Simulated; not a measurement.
# FeCl2, r2SCAN +U: a self-consistent calculation at fixed positions

Program: an electronic-structure code (development build), plane waves with its own PAW datasets. The cell is strained, with displaced atoms. It was generated, and needn't be a real material.

## Input

Lengths are in Å, energies in eV and positions fractional. Keys for the starting density, mixing and convergence are left out.

```yaml
crystal:
  lattice:
    - [3.576185, 0.029926, -0.012745]
    - [-1.762175, 3.055472, 0.005971]
    - [-0.037708, -2.047697, 5.784772]
  atoms:
    - { symbol: Fe, position: [0.988155, 0.006873, 0.988136] }
    - { symbol: Cl, position: [0.367119, 0.103779, 0.746323] }
    - { symbol: Cl, position: [0.421916, 0.855575, 0.204466] }
kpoints:
  mp_grid: { grid: [6, 6, 3], shift: [0.5, 0.0, 0.5] }
magnetization:
  spin_polarized: true
scf:
  occupations: { method: fermi_dirac }
hamiltonian:
  pseudopotentials: { kind: paw }
  xc: r2scan
  hubbard:
    projectors: all-electron-ortho-atomic
    sites:
      - { species: Fe, l: d, u_eff: 6.55 }
      - { species: Cl, l: p, u_eff: 0.0 }
    v: [{ species: [Fe, Cl], l: [d, p], v: 0.23, r_cut: 2.411 }]
basis:
  ecutwfc: 500
```

## Result

- Free energy: -6654.2895 eV per cell, -2218.0965 eV per atom (its zero depends on the PAW datasets)
- Energy extrapolated to zero smearing: -6654.2895 eV per cell
- Valence electrons: 30
- k-points at the start of the run: 54
- Spin: collinear
- Total spin moment of the cell: about 4.0 μB

Electrons near each atom are the smooth valence density's integral over a sphere (radii in Å: Fe 1.40, Cl 1.28). The spheres may overlap, only waves up to 11 Å⁻¹ are summed, and the values aren't ionic charges. The spin moments are the program's own, from other spheres that don't overlap.

| Atom | Electrons | Spin moment, μB |
|---|---|---|
| Fe 1 | 15.52 | 3.35 |
| Cl 2 | 6.46 | 0.07 |
| Cl 3 | 6.36 | 0.07 |

Long-wave Fourier components of the smooth valence density, as the integral over the cell of the density times exp(-iG·r), in electrons:

| h k l | d, Å | Re | Im |
|---|---|---|---|
| 0 0 1 | 5.784 | 15.6 | 1.33 |
| 1 0 0 | 3.061 | 5.72 | -3.64 |
| 1 -1 0 | 3.024 | 7.72 | -0.79 |
| 0 1 -1 | 3.023 | 6.98 | -1.25 |
| 1 0 -1 | 2.936 | 9.31 | -1.10 |
| 0 1 0 | 2.894 | 15.7 | 0.11 |
| 0 0 2 | 2.892 | 4.88 | -0.28 |
| 1 -1 1 | 2.887 | 14.6 | 5.18 |
| 1 0 1 | 2.522 | 10.2 | 1.58 |
| 1 -1 -1 | 2.512 | 5.84 | -1.34 |
| 0 1 -2 | 2.506 | 5.46 | -1.14 |
| 1 0 -2 | 2.325 | 13.3 | 0.65 |
| 0 1 1 | 2.299 | 12.8 | 1.25 |
| 1 -1 2 | 2.292 | 11.3 | 4.97 |

This state isn't known to be the ground state.
